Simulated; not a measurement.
# ReO3, PBE: a self-consistent calculation at fixed positions

Program: an electronic-structure code (development build), plane waves with its own PAW datasets. The cell is strained, with displaced atoms. It was generated, and needn't be a real material.

## Input

Lengths are in Å, energies in eV and positions fractional. Keys for the starting density, mixing and convergence are left out.

```yaml
crystal:
  lattice:
    - [3.740473, -0.02261, 0.003224]
    - [-0.02261, 3.767217, -0.037905]
    - [0.003224, -0.037905, 3.936654]
  atoms:
    - { symbol: Re, position: [0.998479, 0.987731, 0.985954] }
    - { symbol: O, position: [0.503743, 0.005958, 0.997726] }
    - { symbol: O, position: [0.988392, 0.499544, 0.997837] }
    - { symbol: O, position: [0.996874, 0.001672, 0.508823] }
kpoints:
  mp_grid: { grid: [5, 5, 5], shift: [0.5, 0.0, 0.0] }
magnetization:
  spin_polarized: false
scf:
  occupations: { method: cold, width: 0.0188 }
  lower_state_search: "off"
hamiltonian:
  pseudopotentials: { kind: paw }
  xc: pbe
basis:
  ecutwfc: 420
```

## Result

- Free energy: -12569.3703 eV per cell, -3142.3426 eV per atom (its zero depends on the PAW datasets)
- Energy extrapolated to zero smearing: -12569.3700 eV per cell
- Valence electrons: 33
- k-points at the start of the run: 63
- Spin: not polarised

Electrons near each atom are the smooth valence density's integral over a sphere (radii in Å: Re 1.40, O 0.95). The spheres may overlap, only waves up to 11 Å⁻¹ are summed, and the values aren't ionic charges.

| Atom | Electrons |
|---|---|
| Re 1 | 14.71 |
| O 2 | 5.81 |
| O 3 | 5.80 |
| O 4 | 5.70 |

Long-wave Fourier components of the smooth valence density, as the integral over the cell of the density times exp(-iG·r), in electrons:

| h k l | d, Å | Re | Im |
|---|---|---|---|
| 0 0 1 | 3.936 | 14.9 | 1.32 |
| 0 1 0 | 3.767 | 14.6 | 0.50 |
| 1 0 0 | 3.740 | 14.6 | 0.67 |
| 0 1 -1 | 2.748 | 3.05 | -0.45 |
| 1 0 1 | 2.713 | 2.94 | 1.27 |
| 1 0 -1 | 2.709 | 2.96 | -0.49 |
| 0 1 1 | 2.695 | 2.86 | 1.32 |
| 1 -1 0 | 2.670 | 2.87 | -0.70 |
| 1 1 0 | 2.638 | 2.81 | 0.59 |
| 1 -1 1 | 2.225 | -4.81 | -0.16 |
| 1 1 -1 | 2.204 | -4.77 | -0.19 |
| 1 -1 -1 | 2.194 | -4.83 | -1.33 |
| 1 1 1 | 2.179 | -4.82 | 0.96 |
| 0 0 2 | 1.968 | 13.2 | 0.61 |

This state isn't known to be the ground state.
